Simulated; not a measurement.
# Pr3Ru2Br7, revPBE: a self-consistent calculation at fixed positions

Program: an electronic-structure code (development build), plane waves with its own PAW datasets. The cell is a known structure type with other elements put in, at an estimated volume. It was generated, and needn't be a real material.

## Input

Lengths are in Å, energies in eV and positions fractional. Keys for the starting density, mixing and convergence are left out.

```yaml
crystal:
  lattice:
    - [0.0, 4.814356, 0.0]
    - [4.814356, 0.0, 0.0]
    - [2.407178, 2.407178, -12.71684]
  atoms:
    - { symbol: Pr, position: [0.5, 0.5, 0.0] }
    - { symbol: Pr, position: [0.3144, 0.3144, 0.3712] }
    - { symbol: Pr, position: [0.6856, 0.6856, 0.6288] }
    - { symbol: Ru, position: [0.0972, 0.0972, 0.8056] }
    - { symbol: Ru, position: [0.9028, 0.9028, 0.1944] }
    - { symbol: Br, position: [0.0, 0.0, 0.0] }
    - { symbol: Br, position: [0.1952, 0.1952, 0.6096] }
    - { symbol: Br, position: [0.8048, 0.8048, 0.3904] }
    - { symbol: Br, position: [0.5961, 0.0961, 0.8078] }
    - { symbol: Br, position: [0.0961, 0.5961, 0.8078] }
    - { symbol: Br, position: [0.4039, 0.9039, 0.1922] }
    - { symbol: Br, position: [0.9039, 0.4039, 0.1922] }
kpoints:
  mp_grid: { grid: [4, 4, 2], shift: [0.0, 0.0, 0.0] }
magnetization:
  spin_polarized: false
scf:
  occupations: { method: fermi_dirac, width: 0.0322 }
  lower_state_search: "off"
hamiltonian:
  pseudopotentials: { kind: paw }
  xc: revpbe
basis:
  ecutwfc: 420
```

## Result

- Free energy: -52108.0534 eV per cell, -4342.3378 eV per atom (its zero depends on the PAW datasets)
- Energy extrapolated to zero smearing: -52107.8947 eV per cell
- Valence electrons: 120
- k-points at the start of the run: 14
- Spin: not polarised

Electrons near each atom are the smooth valence density's integral over a sphere (radii in Å: Pr 1.40, Ru 1.40, Br 1.40). The spheres may overlap, only waves up to 11 Å⁻¹ are summed, and the values aren't ionic charges.

| Atom | Electrons |
|---|---|
| Pr 1 | 10.36 |
| Pr 2 | 10.39 |
| Pr 3 | 10.39 |
| Ru 4 | 15.64 |
| Ru 5 | 15.64 |
| Br 6 | 6.31 |
| Br 7 | 6.20 |
| Br 8 | 6.20 |
| Br 9 | 6.39 |
| Br 10 | 6.39 |
| Br 11 | 6.39 |
| Br 12 | 6.39 |

Long-wave Fourier components of the smooth valence density, as its integral over the cell times exp(-iG·r), in electrons:

| h k l | d, Å | Re | Im |
|---|---|---|---|
| 0 0 1 | 12.717 | 11.8 | 0.00 |
| 0 0 2 | 6.358 | -21.6 | 0.00 |
| 0 1 0 | 4.730 | 13.7 | 0.00 |
| 0 1 1 | 4.730 | 13.7 | 0.00 |
| 1 0 0 | 4.730 | 13.7 | 0.00 |
| 1 0 1 | 4.730 | 13.7 | 0.00 |
| 0 0 3 | 4.239 | -8.24 | 0.00 |
| 0 1 2 | 4.186 | -2.43 | 0.00 |
| 0 1 -1 | 4.186 | -2.43 | 0.00 |
| 1 0 2 | 4.186 | -2.43 | 0.00 |
| 1 0 -1 | 4.186 | -2.43 | 0.00 |
| 0 1 3 | 3.497 | -30.2 | 0.00 |
| 0 1 -2 | 3.497 | -30.2 | 0.00 |
| 1 0 3 | 3.497 | -30.2 | 0.00 |

This state isn't known to be the ground state.
